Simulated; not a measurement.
# CaMgC2O6Pt2Sn4, r2SCAN: a self-consistent calculation at fixed positions

Program: an electronic-structure code (development build), plane waves with its own PAW datasets. The cell is a stack of two films. It was generated, and needn't be a real material.

## Input

Lengths are in Å, energies in eV and positions fractional. Keys for the starting density, mixing and convergence are left out.

```yaml
crystal:
  lattice:
    - [4.707512, -0.122081, 0.036493]
    - [-2.229997, -4.670708, -0.023373]
    - [0.092863, 0.012869, 11.780086]
  atoms:
    - { symbol: Ca, position: [0.430963, 0.688772, 0.239599] }
    - { symbol: Mg, position: [0.768875, 0.321522, 0.047697] }
    - { symbol: C, position: [0.799927, 0.360231, 0.349881] }
    - { symbol: C, position: [0.042517, 0.997546, 0.147557] }
    - { symbol: O, position: [0.913708, 0.434392, 0.230146] }
    - { symbol: O, position: [0.543793, 0.506621, 0.043051] }
    - { symbol: O, position: [0.464289, 0.341726, 0.348395] }
    - { symbol: O, position: [0.973198, 0.966842, 0.263041] }
    - { symbol: O, position: [0.939386, 0.051549, 0.026154] }
    - { symbol: O, position: [0.371746, 0.01933, 0.134522] }
    - { symbol: Pt, position: [0.302311, 0.1435, 0.572229] }
    - { symbol: Pt, position: [0.986568, 0.470763, 0.821846] }
    - { symbol: Sn, position: [0.985398, 0.468504, 0.626631] }
    - { symbol: Sn, position: [0.639489, 0.816892, 0.883515] }
    - { symbol: Sn, position: [0.712975, 0.844686, 0.505782] }
    - { symbol: Sn, position: [0.355361, 0.154544, 0.763117] }
kpoints:
  mp_grid: { grid: [4, 4, 2], shift: [0.0, 0.5, 0.0] }
magnetization:
  spin_polarized: false
scf:
  occupations: { method: fermi_dirac }
  lower_state_search: "off"
hamiltonian:
  pseudopotentials: { kind: paw }
  xc: r2scan
basis:
  ecutwfc: 500
```

## Result

- Free energy: -56884.0733 eV per cell, -3555.2546 eV per atom (its zero depends on the PAW datasets)
- Energy extrapolated to zero smearing: -56884.0138 eV per cell
- Valence electrons: 156
- k-points at the start of the run: 16
- Spin: not polarised

Electrons near each atom are the smooth valence density's integral over a sphere (radii in Å: Ca 1.40, Mg 1.40, C 1.06, O 0.95, Pt 1.40, Sn 1.40). The spheres may overlap, only waves up to 11 Å⁻¹ are summed, and the values aren't ionic charges.

| Atom | Electrons |
|---|---|
| Ca 1 | 8.58 |
| Mg 2 | 10.26 |
| C 3 | 3.73 |
| C 4 | 4.18 |
| O 5 | 5.73 |
| O 6 | 5.66 |
| O 7 | 5.61 |
| O 8 | 5.74 |
| O 9 | 5.70 |
| O 10 | 5.72 |
| Pt 11 | 17.18 |
| Pt 12 | 17.18 |
| Sn 13 | 12.45 |
| Sn 14 | 12.09 |
| Sn 15 | 12.08 |
| Sn 16 | 12.50 |

Long-wave Fourier components of the smooth valence density, as its integral over the cell times exp(-iG·r), in electrons:

| h k l | d, Å | Re | Im |
|---|---|---|---|
| 0 0 1 | 11.779 | 2.47 | 13.5 |
| 0 0 2 | 5.889 | -5.09 | -10.6 |
| 0 1 0 | 4.727 | -2.55 | -17.1 |
| 0 1 -1 | 4.391 | -13.8 | 8.40 |
| 0 1 1 | 4.383 | 2.17 | -2.09 |
| 1 0 0 | 4.301 | 2.95 | 7.66 |
| 1 -1 0 | 4.125 | -0.08 | -6.21 |
| 1 0 1 | 4.057 | 9.43 | 21.9 |
| 1 0 -1 | 4.023 | -6.16 | 5.64 |
| 0 0 3 | 3.926 | -14.7 | 14.2 |
| 1 -1 1 | 3.912 | -4.78 | -1.93 |
| 1 -1 -1 | 3.875 | -13.3 | 17.4 |
| 0 1 -2 | 3.691 | 26.3 | 10.4 |
| 0 1 2 | 3.681 | -0.68 | -7.14 |

This state isn't known to be the ground state.
